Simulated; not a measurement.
# Dy2P2O8, a composed functional: a self-consistent calculation at fixed positions

Program: an electronic-structure code (development build), plane waves with its own PAW datasets. The cell is strained, with displaced atoms. It was generated, and needn't be a real material.

## Input

Lengths are in Å, energies in eV and positions fractional. Keys for the starting density, mixing and convergence are left out.

```yaml
crystal:
  lattice:
    - [-3.514297, 3.578645, 3.052768]
    - [3.457289, -3.575583, 2.984075]
    - [3.526732, 3.588017, -3.049267]
  atoms:
    - { symbol: Dy, position: [0.873319, 0.129381, 0.754608] }
    - { symbol: Dy, position: [0.130469, 0.888703, 0.260114] }
    - { symbol: P, position: [0.617506, 0.372865, 0.240687] }
    - { symbol: P, position: [0.376006, 0.6241, 0.74838] }
    - { symbol: O, position: [0.297584, 0.219684, 0.070476] }
    - { symbol: O, position: [0.231285, 0.645515, 0.930952] }
    - { symbol: O, position: [0.640813, 0.220855, 0.432962] }
    - { symbol: O, position: [0.208672, 0.285447, 0.579816] }
    - { symbol: O, position: [0.706649, 0.789684, 0.931443] }
    - { symbol: O, position: [0.792652, 0.712163, 0.429844] }
    - { symbol: O, position: [0.367579, 0.794076, 0.569174] }
    - { symbol: O, position: [0.78633, 0.361489, 0.077797] }
kpoints:
  mp_grid: { grid: [4, 4, 4], shift: [0.5, 0.0, 0.5] }
magnetization:
  spin_polarized: false
scf:
  occupations: { method: fermi_dirac }
  lower_state_search: "off"
hamiltonian:
  pseudopotentials: { kind: paw }
  xc: { exchange: { rpbe: 0.15, rpw86: 0.85 }, correlation: vwn5 }
basis:
  ecutwfc: 420
```

## Result

- Free energy: -27696.6241 eV per cell, -2308.0520 eV per atom (its zero depends on the PAW datasets)
- Energy extrapolated to zero smearing: -27696.3384 eV per cell
- Valence electrons: 98
- k-points at the start of the run: 32
- Spin: not polarised

Electrons near each atom are the smooth valence density's integral over a sphere (radii in Å: Dy 1.40, P 1.39, O 0.95). The spheres may overlap, only waves up to 11 Å⁻¹ are summed, and the values aren't ionic charges.

| Atom | Electrons |
|---|---|
| Dy 1 | 17.78 |
| Dy 2 | 17.77 |
| P 3 | 9.21 |
| P 4 | 9.05 |
| O 5 | 5.96 |
| O 6 | 5.94 |
| O 7 | 5.85 |
| O 8 | 5.96 |
| O 9 | 5.91 |
| O 10 | 5.93 |
| O 11 | 5.85 |
| O 12 | 5.94 |

Long-wave Fourier components of the smooth valence density, as its integral over the cell times exp(-iG·r), in electrons:

| h k l | d, Å | Re | Im |
|---|---|---|---|
| 0 0 1 | 5.010 | -0.41 | 0.06 |
| 1 -1 0 | 4.993 | 0.28 | 0.17 |
| 1 0 0 | 4.619 | 12.1 | -0.19 |
| 0 1 -1 | 4.614 | -14.2 | -0.20 |
| 1 0 -1 | 4.610 | 12.6 | 0.61 |
| 0 1 0 | 4.525 | 14.3 | -1.34 |
| 1 -1 1 | 3.583 | -40.0 | 1.04 |
| 1 -1 -1 | 3.491 | 39.9 | 2.82 |
| 1 1 -1 | 3.018 | 0.90 | 0.68 |
| 0 1 -2 | 2.831 | -4.55 | -0.22 |
| 2 -1 0 | 2.827 | -4.82 | -0.93 |
| 1 0 1 | 2.813 | -6.85 | 0.47 |
| 1 0 -2 | 2.807 | -7.09 | -1.00 |
| 1 -2 1 | 2.805 | -4.90 | -1.24 |

This state isn't known to be the ground state.
